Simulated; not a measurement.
# F4Cs2Ag, a composed functional: a self-consistent calculation at fixed positions

Program: an electronic-structure code (development build), plane waves with its own PAW datasets. The cell matches entry 1509284 of the Crystallography Open Database, at 0.980 times its volume per atom.

## Input

Lengths are in Å, energies in eV and positions fractional. Keys for the starting density, mixing and convergence are left out.

```yaml
crystal:
  lattice:
    - [0.0, 4.550429, 0.0]
    - [4.550429, 0.0, 0.0]
    - [2.275215, 2.275215, -7.048646]
  atoms:
    - { symbol: F, position: [0.15, 0.15, 0.7] }
    - { symbol: F, position: [0.85, 0.85, 0.3] }
    - { symbol: Cs, position: [0.36, 0.36, 0.28] }
    - { symbol: Cs, position: [0.64, 0.64, 0.72] }
    - { symbol: F, position: [0.5, 0.0, 0.0] }
    - { symbol: F, position: [0.0, 0.5, 0.0] }
    - { symbol: Ag, position: [0.0, 0.0, 0.0] }
kpoints:
  mp_grid: { grid: [3, 3, 2], shift: [0, 0, 0] }
magnetization:
  spin_polarized: false
scf:
  occupations: { method: fermi_dirac }
hamiltonian:
  pseudopotentials: { kind: paw }
  xc: { exchange: pbesol, correlation: pbesol, exx: { coeff: 0.193 } }
basis:
  ecutwfc: 420
```

## Result

The hybrid ran on the mesh above. Its free energy and density were then corrected to a 4×4×3 mesh, by adding the change that a PBEsol run showed between the two meshes.

- Free energy: -21965.3533 eV per cell, -3137.9076 eV per atom (its zero depends on the PAW datasets)
- Valence electrons: 65
- k-points at the start of the run: 8
- Spin: not polarised

Electrons near each atom are the smooth valence density's integral over a sphere (radii in Å: F 0.96, Cs 1.40, Ag 1.40). The spheres may overlap, only waves up to 11 Å⁻¹ are summed, and the values aren't ionic charges.

| Atom | Electrons |
|---|---|
| F 1 | 6.67 |
| F 2 | 6.67 |
| Cs 3 | 6.69 |
| Cs 4 | 6.69 |
| F 5 | 6.68 |
| F 6 | 6.68 |
| Ag 7 | 17.94 |

Long-wave Fourier components of the smooth valence density, as its integral over the cell times exp(-iG·r), in electrons:

| h k l | d, Å | Re | Im |
|---|---|---|---|
| 0 0 1 | 7.049 | 24.1 | 0.00 |
| 0 1 0 | 4.330 | 16.2 | 0.00 |
| 1 0 0 | 4.330 | 16.2 | 0.00 |
| 0 1 1 | 4.330 | 16.2 | 0.00 |
| 1 0 1 | 4.330 | 16.2 | 0.00 |
| 0 0 2 | 3.524 | 8.69 | 0.00 |
| 0 1 -1 | 3.269 | 8.46 | 0.00 |
| 1 0 -1 | 3.269 | 8.46 | 0.00 |
| 0 1 2 | 3.269 | 8.46 | 0.00 |
| 1 0 2 | 3.269 | 8.46 | 0.00 |
| 1 1 1 | 3.218 | 20.0 | 0.00 |
| 1 -1 0 | 3.218 | 20.0 | 0.00 |
| 1 1 0 | 2.927 | -3.10 | 0.00 |
| 1 1 2 | 2.927 | -3.10 | 0.00 |

This state isn't known to be the ground state.
